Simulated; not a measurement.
# Ge2SiY4, a composed functional: a self-consistent calculation at fixed positions

Program: an electronic-structure code (development build), plane waves with its own PAW datasets. The cell is a known structure type with other elements put in, at an estimated volume, with no exact symmetry. It was generated, and needn't be a real material.

## Input

Lengths are in Å, energies in eV and positions fractional. Keys for the starting density, mixing and convergence are left out.

```yaml
crystal:
  lattice:
    - [5.5282445, -0.00576652, -0.01408247]
    - [-2.76911633, 4.79309495, -0.00645325]
    - [-2.7850665, 1.5782881, 7.65301698]
  atoms:
    - { symbol: Ge, position: [0.419973, 0.593841, 0.242954] }
    - { symbol: Ge, position: [0.266642, 0.732874, 0.796118] }
    - { symbol: Si, position: [0.142291, 0.874978, 0.379011] }
    - { symbol: "Y", position: [0.84827, 0.178367, 0.518881] }
    - { symbol: "Y", position: [0.709231, 0.281494, 0.10311] }
    - { symbol: "Y", position: [0.004246, 0.989097, 0.99682] }
    - { symbol: "Y", position: [0.517555, 0.455867, 0.6213] }
kpoints:
  mp_grid: { grid: [4, 4, 3], shift: [0.0, 0.0, 0.0] }
magnetization:
  spin_polarized: false
scf:
  occupations: { method: cold, width: 0.0596 }
  lower_state_search: "off"
hamiltonian:
  pseudopotentials: { kind: paw }
  xc: { exchange: b88, correlation: pbe }
basis:
  ecutwfc: 420
```

## Result

- Free energy: -24697.2370 eV per cell, -3528.1767 eV per atom (its zero depends on the PAW datasets)
- Energy extrapolated to zero smearing: -24697.2361 eV per cell
- Valence electrons: 76
- k-points at the start of the run: 26
- Spin: not polarised

Electrons near each atom are the smooth valence density's integral over a sphere (radii in Å: Ge 1.40, Si 1.40, Y 1.40). The spheres may overlap, only waves up to 11 Å⁻¹ are summed, and the values aren't ionic charges.

| Atom | Electrons |
|---|---|
| Ge 1 | 12.68 |
| Ge 2 | 12.53 |
| Si 3 | 2.90 |
| Y 4 | 8.88 |
| Y 5 | 8.85 |
| Y 6 | 8.84 |
| Y 7 | 8.82 |

Long-wave Fourier components of the smooth valence density, as its integral over the cell times exp(-iG·r), in electrons:

| h k l | d, Å | Re | Im |
|---|---|---|---|
| 0 0 1 | 7.650 | 2.65 | -0.73 |
| 0 1 0 | 4.694 | -7.26 | 3.92 |
| 1 -1 -1 | 4.693 | -7.81 | 2.38 |
| 1 0 0 | 4.676 | -7.51 | -4.98 |
| 1 0 -1 | 4.427 | -2.13 | -8.02 |
| 1 -1 0 | 4.420 | -2.22 | 10.2 |
| 0 1 1 | 4.412 | 0.58 | 9.03 |
| 0 0 2 | 3.825 | -4.91 | -7.32 |
| 0 1 -1 | 3.687 | 10.8 | 0.94 |
| 1 -1 -2 | 3.681 | 8.31 | -1.74 |
| 1 0 1 | 3.661 | 11.2 | 1.55 |
| 1 0 -2 | 3.324 | 4.88 | 11.7 |
| 1 -1 1 | 3.312 | 3.41 | -11.5 |
| 0 1 2 | 3.305 | 2.74 | -13.0 |

This state isn't known to be the ground state.
